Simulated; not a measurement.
# MoF3, r2SCAN: a self-consistent calculation at fixed positions

Program: an electronic-structure code (development build), plane waves with its own PAW datasets. The cell is a known structure type with other elements put in, at an estimated volume. It was generated, and needn't be a real material.

## Input

Lengths are in Å, energies in eV and positions fractional. Keys for the starting density, mixing and convergence are left out.

```yaml
crystal:
  lattice:
    - [4.08399544, 0.0, 0.0]
    - [0.0, 4.08399544, 0.0]
    - [0.0, 0.0, 4.08399544]
  atoms:
    - { symbol: Mo, position: [0.0, 0.0, 0.0], spin: 3.0 }
    - { symbol: F, position: [0.5, 0.0, 0.0] }
    - { symbol: F, position: [0.0, 0.5, 0.0] }
    - { symbol: F, position: [0.0, 0.0, 0.5] }
kpoints:
  mp_grid: { grid: [5, 5, 5], shift: [0.0, 0.0, 0.0] }
magnetization:
  spin_polarized: true
scf:
  occupations: { method: gaussian, width: 0.0124 }
hamiltonian:
  pseudopotentials: { kind: paw }
  xc: r2scan
basis:
  ecutwfc: 500
```

## Result

- Free energy: -7398.3021 eV per cell, -1849.5755 eV per atom (its zero depends on the PAW datasets)
- Energy extrapolated to zero smearing: -7398.3021 eV per cell
- Valence electrons: 35
- k-points at the start of the run: 10
- Spin: collinear
- Total spin moment of the cell: about 3.0 μB

Electrons near each atom are the smooth valence density's integral over a sphere (radii in Å: Mo 1.40, F 0.96). The spheres may overlap, only waves up to 11 Å⁻¹ are summed, and the values aren't ionic charges. The spin moments are the program's own, from other spheres that don't overlap.

| Atom | Electrons | Spin moment, μB |
|---|---|---|
| Mo 1 | 12.67 | 1.72 |
| F 2 | 6.79 | 0.08 |
| F 3 | 6.79 | 0.08 |
| F 4 | 6.79 | 0.08 |

Long-wave Fourier components of the smooth valence density, as the integral over the cell of the density times exp(-iG·r), in electrons:

| h k l | d, Å | Re | Im |
|---|---|---|---|
| 0 0 1 | 4.084 | 15.8 | 0.00 |
| 0 1 0 | 4.084 | 15.8 | 0.00 |
| 1 0 0 | 4.084 | 15.8 | 0.00 |
| 0 1 1 | 2.888 | 1.94 | 0.00 |
| 0 1 -1 | 2.888 | 1.94 | 0.00 |
| 1 0 1 | 2.888 | 1.94 | 0.00 |
| 1 0 -1 | 2.888 | 1.94 | 0.00 |
| 1 1 0 | 2.888 | 1.94 | 0.00 |
| 1 -1 0 | 2.888 | 1.94 | 0.00 |
| 1 1 1 | 2.358 | -8.22 | 0.00 |
| 1 1 -1 | 2.358 | -8.22 | 0.00 |
| 1 -1 1 | 2.358 | -8.22 | 0.00 |
| 1 -1 -1 | 2.358 | -8.22 | 0.00 |
| 0 0 2 | 2.042 | 16.9 | 0.00 |

This state isn't known to be the ground state.
